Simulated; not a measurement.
# Si8Cu7La6, a composed functional: a self-consistent calculation at fixed positions

Program: an electronic-structure code (development build), plane waves with its own PAW datasets. The cell is a crystal's, with a point defect. It was generated, and needn't be a real material.

## Input

Lengths are in Å, energies in eV and positions fractional. Keys for the starting density, mixing and convergence are left out.

```yaml
crystal:
  lattice:
    - [-0.107319, -0.129417, 8.273307]
    - [0.063487, -6.686576, 0.102441]
    - [7.152979, 3.30908, -2.208611]
  atoms:
    - { symbol: Si, position: [0.118174, 0.749739, 0.418182] }
    - { symbol: Si, position: [0.596109, 0.703858, 0.436996] }
    - { symbol: Si, position: [0.391109, 0.322728, 0.578188] }
    - { symbol: Si, position: [0.903239, 0.304084, 0.560228] }
    - { symbol: Cu, position: [0.159388, 0.118181, 0.635017] }
    - { symbol: Cu, position: [0.654467, 0.1604, 0.669184] }
    - { symbol: Cu, position: [0.352755, 0.823203, 0.339803] }
    - { symbol: Cu, position: [0.836634, 0.839251, 0.316237] }
    - { symbol: Cu, position: [0.642041, 0.500413, 0.656875] }
    - { symbol: Cu, position: [0.341171, 0.532595, 0.354988] }
    - { symbol: Cu, position: [0.83517, 0.472229, 0.327701] }
    - { symbol: Si, position: [0.245318, 0.844339, 0.998849] }
    - { symbol: Si, position: [0.780338, 0.811829, 0.973555] }
    - { symbol: Si, position: [0.257008, 0.144111, 0.996172] }
    - { symbol: Si, position: [0.75545, 0.142632, 0.97754] }
    - { symbol: La, position: [0.076064, 0.111419, 0.246079] }
    - { symbol: La, position: [0.56112, 0.111, 0.247543] }
    - { symbol: La, position: [0.418261, 0.848222, 0.752722] }
    - { symbol: La, position: [0.947894, 0.869769, 0.766588] }
    - { symbol: La, position: [0.986211, 0.494282, 0.980033] }
    - { symbol: La, position: [0.49687, 0.486897, 0.982671] }
kpoints:
  mp_grid: { grid: [3, 3, 3], shift: [0.0, 0.0, 0.0] }
magnetization:
  spin_polarized: false
scf:
  occupations: { method: fermi_dirac }
  lower_state_search: "off"
hamiltonian:
  pseudopotentials: { kind: paw }
  xc: { exchange: { b88: 0.7, rpbe: 0.3 }, correlation: lyp }
basis:
  ecutwfc: 420
```

## Result

- Free energy: -89137.2566 eV per cell, -4244.6313 eV per atom (its zero depends on the PAW datasets)
- Energy extrapolated to zero smearing: -89137.1027 eV per cell
- Valence electrons: 231
- k-points at the start of the run: 14
- Spin: not polarised

Electrons near each atom are the smooth valence density's integral over a sphere (radii in Å: Si 1.40, Cu 1.40, La 1.40). The spheres may overlap, only waves up to 11 Å⁻¹ are summed, and the values aren't ionic charges.

| Atom | Electrons |
|---|---|
| Si 1 | 3.56 |
| Si 2 | 3.58 |
| Si 3 | 3.52 |
| Si 4 | 3.30 |
| Cu 5 | 18.66 |
| Cu 6 | 18.67 |
| Cu 7 | 19.25 |
| Cu 8 | 18.61 |
| Cu 9 | 18.89 |
| Cu 10 | 19.20 |
| Cu 11 | 18.57 |
| Si 12 | 4.02 |
| Si 13 | 3.88 |
| Si 14 | 3.93 |
| Si 15 | 3.74 |
| La 16 | 8.44 |
| La 17 | 8.38 |
| La 18 | 8.45 |
| La 19 | 8.51 |
| La 20 | 8.33 |
| La 21 | 8.26 |

Long-wave Fourier components of the smooth valence density, as its integral over the cell times exp(-iG·r), in electrons:

| h k l | d, Å | Re | Im |
|---|---|---|---|
| 1 0 0 | 7.889 | -13.0 | 12.8 |
| 0 0 1 | 7.155 | -46.5 | -14.5 |
| 1 0 -1 | 6.330 | 19.6 | 9.25 |
| 0 1 0 | 6.101 | -2.44 | 6.61 |
| 0 1 -1 | 6.011 | -29.2 | -13.0 |
| 1 1 -1 | 5.193 | -19.7 | 2.88 |
| 1 -1 0 | 5.067 | 6.49 | -14.7 |
| 1 0 1 | 4.650 | -0.04 | -10.1 |
| 1 1 0 | 4.617 | 22.7 | -19.4 |
| 1 -1 1 | 4.454 | 13.4 | 12.4 |
| 2 0 -1 | 3.999 | -41.3 | -12.1 |
| 2 0 0 | 3.945 | -21.2 | 15.2 |
| 0 1 1 | 3.919 | 33.6 | 12.3 |
| 1 1 -2 | 3.883 | 6.59 | 4.60 |

This state isn't known to be the ground state.
